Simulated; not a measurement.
# MoFe4, PBE: a self-consistent calculation at fixed positions

Program: an electronic-structure code (development build), plane waves with its own PAW datasets. The cell is a known structure type with other elements put in, then strained and with its atoms displaced. It was generated, and needn't be a real material.

## Input

Lengths are in Å, energies in eV and positions fractional. Keys for the starting density, mixing and convergence are left out.

```yaml
crystal:
  lattice:
    - [0.033032, 0.030589, 3.748617]
    - [3.022207, -2.983808, 1.876268]
    - [3.000438, 2.995071, -1.823255]
  atoms:
    - { symbol: Mo, position: [0.005266, 0.976621, 0.03101] }
    - { symbol: Fe, position: [0.393493, 0.857549, 0.603395] }
    - { symbol: Fe, position: [0.159527, 0.456422, 0.812792] }
    - { symbol: Fe, position: [0.578559, 0.243042, 0.463715] }
    - { symbol: Fe, position: [0.75831, 0.625831, 0.183031] }
kpoints:
  mp_grid: { grid: [6, 4, 4], shift: [0.0, 0.0, 0.0] }
magnetization:
  spin_polarized: false
scf:
  occupations: { method: fermi_dirac }
  lower_state_search: "off"
hamiltonian:
  pseudopotentials: { kind: paw }
  xc: pbe
basis:
  ecutwfc: 420
```

## Result

- Free energy: -22875.5696 eV per cell, -4575.1139 eV per atom (its zero depends on the PAW datasets)
- Energy extrapolated to zero smearing: -22875.3994 eV per cell
- Valence electrons: 78
- k-points at the start of the run: 52
- Spin: not polarised

Electrons near each atom are the smooth valence density's integral over a sphere (radii in Å: Mo 1.40, Fe 1.40). The spheres may overlap, only waves up to 11 Å⁻¹ are summed, and the values aren't ionic charges.

| Atom | Electrons |
|---|---|
| Mo 1 | 12.75 |
| Fe 2 | 15.89 |
| Fe 3 | 15.83 |
| Fe 4 | 15.67 |
| Fe 5 | 15.83 |

Long-wave Fourier components of the smooth valence density, as its integral over the cell times exp(-iG·r), in electrons:

| h k l | d, Å | Re | Im |
|---|---|---|---|
| 0 0 1 | 4.261 | -3.07 | 3.25 |
| 0 1 0 | 4.246 | -3.25 | 4.50 |
| 1 1 0 | 3.207 | -4.49 | -0.23 |
| 1 0 0 | 3.204 | -4.55 | -0.17 |
| 1 0 -1 | 3.157 | 2.59 | 0.61 |
| 1 1 -1 | 3.157 | 0.70 | 2.62 |
| 0 1 1 | 3.011 | -3.76 | 7.24 |
| 0 1 -1 | 3.004 | -8.83 | 7.40 |
| 1 1 1 | 2.213 | -7.98 | -2.29 |
| 1 0 1 | 2.210 | 40.5 | 1.52 |
| 1 2 0 | 2.193 | 37.5 | -12.6 |
| 1 -1 0 | 2.189 | -5.08 | -4.70 |
| 1 -1 -1 | 2.176 | 35.0 | 18.9 |
| 1 2 -1 | 2.176 | -8.19 | 6.85 |

This state isn't known to be the ground state.
